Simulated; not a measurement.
# F6FePb, PBE with spin-orbit coupling: a self-consistent calculation at fixed positions

Program: an electronic-structure code (development build), plane waves with its own PAW datasets. The cell is a known structure type with other elements put in, then strained and with its atoms displaced. It was generated, and needn't be a real material.

## Input

Lengths are in Å, energies in eV and positions fractional. Keys for the starting density, mixing and convergence are left out.

```yaml
crystal:
  lattice:
    - [5.255449, 0.024758, -0.091749]
    - [-2.606283, 4.49682, 0.049793]
    - [-0.096066, -3.002097, 4.579637]
  atoms:
    - { symbol: F, position: [0.430513, 0.243582, 0.246281] }
    - { symbol: F, position: [0.0145, 0.449012, 0.25655] }
    - { symbol: F, position: [0.81295, 0.815826, 0.250923] }
    - { symbol: F, position: [0.57161, 0.757532, 0.757452] }
    - { symbol: F, position: [0.976031, 0.554517, 0.753867] }
    - { symbol: F, position: [0.17906, 0.173975, 0.747292] }
    - { symbol: Fe, position: [0.498737, 0.011201, 0.501744], spin: 4, spin_axis: [-0.01754, -0.54815, 0.83619] }
    - { symbol: Pb, position: [0.001429, 0.005063, 0.997113] }
kpoints:
  mp_grid: { grid: [4, 5, 4], shift: [0.0, 0.5, 0.5] }
magnetization:
  noncollinear: true
  spin_orbit: true
scf:
  occupations: { method: fermi_dirac }
hamiltonian:
  pseudopotentials: { kind: paw_fr }
  xc: pbe
basis:
  ecutwfc: 420
```

## Result

- Free energy: -21271.5657 eV per cell, -2658.9457 eV per atom (its zero depends on the PAW datasets)
- Energy extrapolated to zero smearing: -21271.5132 eV per cell
- Valence electrons: 72
- k-points at the start of the run: 80
- Spin: spinor wavefunctions
- Total spin moment of the cell: about (-1.6, -3.6, -0.4) μB

Electrons near each atom are the smooth valence density's integral over a sphere (radii in Å: F 0.96, Fe 1.40, Pb 1.40). The spheres may overlap, only waves up to 11 Å⁻¹ are summed, and the values aren't ionic charges. The spin moments are the program's own, under a smooth weight round each atom that overlaps its neighbours', so an atom can show some of a neighbour's spin and they needn't add up to the total.

| Atom | Electrons | Spin moment (x, y, z), μB |
|---|---|---|
| F 1 | 6.71 | -0.02, -0.06, -0.01 |
| F 2 | 6.68 | -0.02, -0.06, -0.01 |
| F 3 | 6.68 | -0.02, -0.04, 0.00 |
| F 4 | 6.72 | -0.02, -0.04, 0.00 |
| F 5 | 6.70 | -0.03, -0.07, -0.01 |
| F 6 | 6.71 | -0.02, -0.04, 0.00 |
| Fe 7 | 14.46 | -1.42, -3.20, -0.32 |
| Pb 8 | 12.66 | 0.00, -0.01, 0.00 |

Long-wave Fourier components of the smooth valence density, as its integral over the cell times exp(-iG·r), in electrons:

| h k l | d, Å | Re | Im |
|---|---|---|---|
| 0 0 1 | 4.580 | -2.94 | 0.30 |
| 1 -1 0 | 4.335 | 2.97 | -1.35 |
| 1 0 0 | 4.288 | 2.99 | 0.40 |
| 0 1 -1 | 4.282 | 2.06 | 0.20 |
| 1 0 -1 | 3.851 | 16.5 | -0.10 |
| 0 1 0 | 3.773 | 15.5 | -0.85 |
| 1 -1 1 | 3.723 | 15.7 | 1.38 |
| 1 -1 -1 | 2.777 | 22.5 | 0.75 |
| 0 1 -2 | 2.730 | 23.1 | -0.53 |
| 1 0 1 | 2.705 | 20.5 | 0.41 |
| 2 -1 0 | 2.626 | 4.76 | 0.54 |
| 1 1 -1 | 2.620 | 2.38 | -1.22 |
| 1 -2 1 | 2.598 | 4.35 | 2.02 |
| 1 0 -2 | 2.385 | -8.28 | -1.33 |

This state isn't known to be the ground state.
